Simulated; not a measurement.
# Cl8Pa2, LDA: a self-consistent calculation at fixed positions

Program: an electronic-structure code (development build), plane waves with its own PAW datasets. The cell is a known structure type with other elements put in, at an estimated volume, with no exact symmetry. It was generated, and needn't be a real material.

## Input

Lengths are in Å, energies in eV and positions fractional. Keys for the starting density, mixing and convergence are left out.

```yaml
crystal:
  lattice:
    - [-4.21515705, 4.21091863, 3.86113839]
    - [4.04255881, -4.1662629, 3.6202114]
    - [4.29798138, 4.24908623, -3.81161706]
  atoms:
    - { symbol: Cl, position: [0.346386, 0.814718, 0.543842] }
    - { symbol: Cl, position: [0.776375, 0.722458, 0.436014] }
    - { symbol: Cl, position: [0.790761, 0.835592, 0.98181] }
    - { symbol: Cl, position: [0.809381, 0.359755, 0.069004] }
    - { symbol: Cl, position: [0.641391, 0.19959, 0.456662] }
    - { symbol: Cl, position: [0.190404, 0.671364, 0.954805] }
    - { symbol: Cl, position: [0.27478, 0.199773, 0.077715] }
    - { symbol: Cl, position: [0.212498, 0.268098, 0.589774] }
    - { symbol: Pa, position: [0.096635, 0.850956, 0.245849] }
    - { symbol: Pa, position: [0.858396, 0.103766, 0.746799] }
kpoints:
  mp_grid: { grid: [3, 4, 3], shift: [0.5, 0.5, 0.5] }
magnetization:
  spin_polarized: false
scf:
  occupations: { method: gaussian, width: 0.1187 }
  lower_state_search: "off"
hamiltonian:
  pseudopotentials: { kind: paw }
  xc: lda
basis:
  ecutwfc: 420
```

## Result

- Free energy: -34927.0425 eV per cell, -3492.7042 eV per atom (its zero depends on the PAW datasets)
- Energy extrapolated to zero smearing: -34926.9427 eV per cell
- Valence electrons: 82
- k-points at the start of the run: 18
- Spin: not polarised

Electrons near each atom are the smooth valence density's integral over a sphere (radii in Å: Cl 1.28, Pa 1.40). The spheres may overlap, only waves up to 11 Å⁻¹ are summed, and the values aren't ionic charges.

| Atom | Electrons |
|---|---|
| Cl 1 | 6.28 |
| Cl 2 | 6.23 |
| Cl 3 | 6.37 |
| Cl 4 | 6.25 |
| Cl 5 | 6.21 |
| Cl 6 | 6.24 |
| Cl 7 | 6.18 |
| Cl 8 | 6.18 |
| Pa 9 | 9.87 |
| Pa 10 | 9.66 |

Long-wave Fourier components of the smooth valence density, as its integral over the cell times exp(-iG·r), in electrons:

| h k l | d, Å | Re | Im |
|---|---|---|---|
| 0 0 1 | 5.997 | 0.34 | -2.11 |
| 1 -1 0 | 5.877 | -0.18 | -3.10 |
| 1 0 -1 | 5.697 | 13.7 | 0.68 |
| 1 0 0 | 5.636 | 13.6 | 1.47 |
| 0 1 -1 | 5.567 | -12.8 | -1.25 |
| 0 1 0 | 5.441 | 13.3 | 1.57 |
| 1 -1 1 | 4.229 | -18.3 | -1.37 |
| 1 -1 -1 | 4.166 | 19.1 | -0.72 |
| 1 1 -1 | 3.737 | 1.44 | 1.63 |
| 1 0 -2 | 3.414 | 0.49 | 1.11 |
| 0 1 -2 | 3.402 | 4.10 | 2.29 |
| 2 -1 0 | 3.389 | -0.55 | 0.44 |
| 2 -1 -1 | 3.385 | -1.91 | -0.18 |
| 1 0 1 | 3.376 | 4.61 | -0.88 |

This state isn't known to be the ground state.
